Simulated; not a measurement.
# BaCr2As2O8, a composed functional: a self-consistent calculation at fixed positions

Program: an electronic-structure code (development build), plane waves with its own PAW datasets. The cell is a known structure type with other elements put in, at an estimated volume. It was generated, and needn't be a real material.

## Input

Lengths are in Å, energies in eV and positions fractional. Keys for the starting density, mixing and convergence are left out.

```yaml
crystal:
  lattice:
    - [5.02864121, 0.0, 0.0]
    - [-2.51432061, 4.35493228, 0.0]
    - [0.0, -2.90328519, 7.86417455]
  atoms:
    - { symbol: Ba, position: [0.0, 0.0, 0.0] }
    - { symbol: Cr, position: [0.17014, 0.34028, 0.51042] }
    - { symbol: Cr, position: [0.82986, 0.65972, 0.48958] }
    - { symbol: As, position: [0.42524, 0.85058, 0.27582] }
    - { symbol: As, position: [0.57476, 0.14942, 0.72418] }
    - { symbol: O, position: [0.35475, 0.7096, 0.06435] }
    - { symbol: O, position: [0.64525, 0.2904, 0.93565] }
    - { symbol: O, position: [0.13106, 0.56702, 0.34428] }
    - { symbol: O, position: [0.77726, 0.90832, 0.34428] }
    - { symbol: O, position: [0.43596, 0.21322, 0.34428] }
    - { symbol: O, position: [0.86894, 0.43298, 0.65572] }
    - { symbol: O, position: [0.22274, 0.09168, 0.65572] }
    - { symbol: O, position: [0.56404, 0.78678, 0.65572] }
kpoints:
  mp_grid: { grid: [4, 5, 3], shift: [0.5, 0.0, 0.0] }
magnetization:
  spin_polarized: false
scf:
  occupations: { method: fermi_dirac, width: 0.1237 }
  lower_state_search: "off"
hamiltonian:
  pseudopotentials: { kind: paw }
  xc:
    exchange: { pbe: { weight: 1.0, kappa: 0.899, mu: 0.1533 } }
    correlation: pbesol
basis:
  ecutwfc: 420
```

## Result

- Free energy: -26782.0919 eV per cell, -2060.1609 eV per atom (its zero depends on the PAW datasets)
- Energy extrapolated to zero smearing: -26781.8579 eV per cell
- Valence electrons: 116
- k-points at the start of the run: 30
- Spin: not polarised

Electrons near each atom are the smooth valence density's integral over a sphere (radii in Å: Ba 1.40, Cr 1.40, As 1.40, O 0.95). The spheres may overlap, only waves up to 11 Å⁻¹ are summed, and the values aren't ionic charges.

| Atom | Electrons |
|---|---|
| Ba 1 | 7.30 |
| Cr 2 | 13.57 |
| Cr 3 | 13.57 |
| As 4 | 16.74 |
| As 5 | 16.74 |
| O 6 | 5.75 |
| O 7 | 5.75 |
| O 8 | 5.78 |
| O 9 | 5.78 |
| O 10 | 5.78 |
| O 11 | 5.78 |
| O 12 | 5.78 |
| O 13 | 5.78 |

Long-wave Fourier components of the smooth valence density, as its integral over the cell times exp(-iG·r), in electrons:

| h k l | d, Å | Re | Im |
|---|---|---|---|
| 0 0 1 | 7.864 | -30.8 | 0.00 |
| 0 1 -1 | 4.283 | -11.8 | 0.00 |
| 1 -1 0 | 4.283 | -11.8 | 0.00 |
| 1 0 0 | 4.283 | -11.8 | 0.00 |
| 0 1 0 | 4.085 | 6.00 | 0.00 |
| 1 -1 1 | 4.085 | 5.98 | 0.00 |
| 1 0 -1 | 4.085 | 6.00 | 0.00 |
| 0 0 2 | 3.932 | 0.74 | 0.00 |
| 1 -1 -1 | 3.503 | -20.1 | 0.00 |
| 1 0 1 | 3.503 | -20.1 | 0.00 |
| 0 1 -2 | 3.503 | -20.1 | 0.00 |
| 0 1 1 | 3.200 | 30.0 | 0.00 |
| 1 -1 2 | 3.200 | 30.0 | 0.00 |
| 1 0 -2 | 3.200 | 30.0 | 0.00 |

This state isn't known to be the ground state.
